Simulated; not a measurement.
# Ag2K2Te2, a composed functional: a self-consistent calculation at fixed positions

Program: an electronic-structure code (development build), plane waves with its own PAW datasets. The cell is a crystal's, with a point defect. It was generated, and needn't be a real material.

## Input

Lengths are in Å, energies in eV and positions fractional. Keys for the starting density, mixing and convergence are left out.

```yaml
crystal:
  lattice:
    - [4.150379, -0.200246, 0.102128]
    - [-0.200246, 4.061427, -0.035333]
    - [0.262625, -0.090861, 10.575875]
  atoms:
    - { symbol: Ag, position: [0.272396, 0.263596, 0.711347] }
    - { symbol: Ag, position: [0.767168, 0.754522, 0.27914] }
    - { symbol: K, position: [0.227582, 0.256587, 0.140562] }
    - { symbol: Te, position: [0.73695, 0.742174, 0.864139] }
    - { symbol: Te, position: [0.755803, 0.216647, 0.507066] }
    - { symbol: K, position: [0.240721, 0.734041, 0.503666] }
kpoints:
  mp_grid: { grid: [3, 3, 1], shift: [0, 0, 0] }
magnetization:
  spin_polarized: false
scf:
  occupations: { method: fermi_dirac }
hamiltonian:
  pseudopotentials: { kind: paw }
  xc: { preset: r2scan0, exx: 0.097 }
basis:
  ecutwfc: 500
```

## Result

The hybrid ran on the mesh above. Its free energy and density were then corrected to a 4×5×2 mesh, by adding the change that an r2SCAN run showed between the two meshes.

- Free energy: -32281.0504 eV per cell, -5380.1751 eV per atom (its zero depends on the PAW datasets)
- Valence electrons: 88
- k-points at the start of the run: 5
- Spin: not polarised

Electrons near each atom are the smooth valence density's integral over a sphere (radii in Å: Ag 1.40, K 1.40, Te 1.40). The spheres may overlap, only waves up to 11 Å⁻¹ are summed, and the values aren't ionic charges.

| Atom | Electrons |
|---|---|
| Ag 1 | 17.90 |
| Ag 2 | 17.99 |
| K 3 | 7.84 |
| Te 4 | 13.92 |
| Te 5 | 14.28 |
| K 6 | 8.15 |

Long-wave Fourier components of the smooth valence density, as the integral over the cell of the density times exp(-iG·r), in electrons:

| h k l | d, Å | Re | Im |
|---|---|---|---|
| 0 0 1 | 10.565 | -16.1 | 5.65 |
| 0 0 2 | 5.283 | -12.6 | 2.85 |
| 1 0 0 | 4.132 | 0.23 | 11.2 |
| 0 1 0 | 4.047 | 0.12 | 0.32 |
| 1 0 1 | 3.913 | 14.4 | -5.75 |
| 0 1 -1 | 3.796 | -17.7 | 11.2 |
| 1 0 -1 | 3.787 | -15.6 | 4.05 |
| 0 1 1 | 3.762 | 13.6 | 7.64 |
| 0 0 3 | 3.522 | -13.7 | 6.51 |
| 1 0 2 | 3.333 | -24.9 | 3.44 |
| 0 1 -2 | 3.234 | 28.9 | -5.68 |
| 0 1 2 | 3.191 | -24.1 | -5.15 |
| 1 0 -2 | 3.181 | 25.9 | 3.70 |
| 1 -1 0 | 3.042 | 25.7 | 2.04 |

This state isn't known to be the ground state.
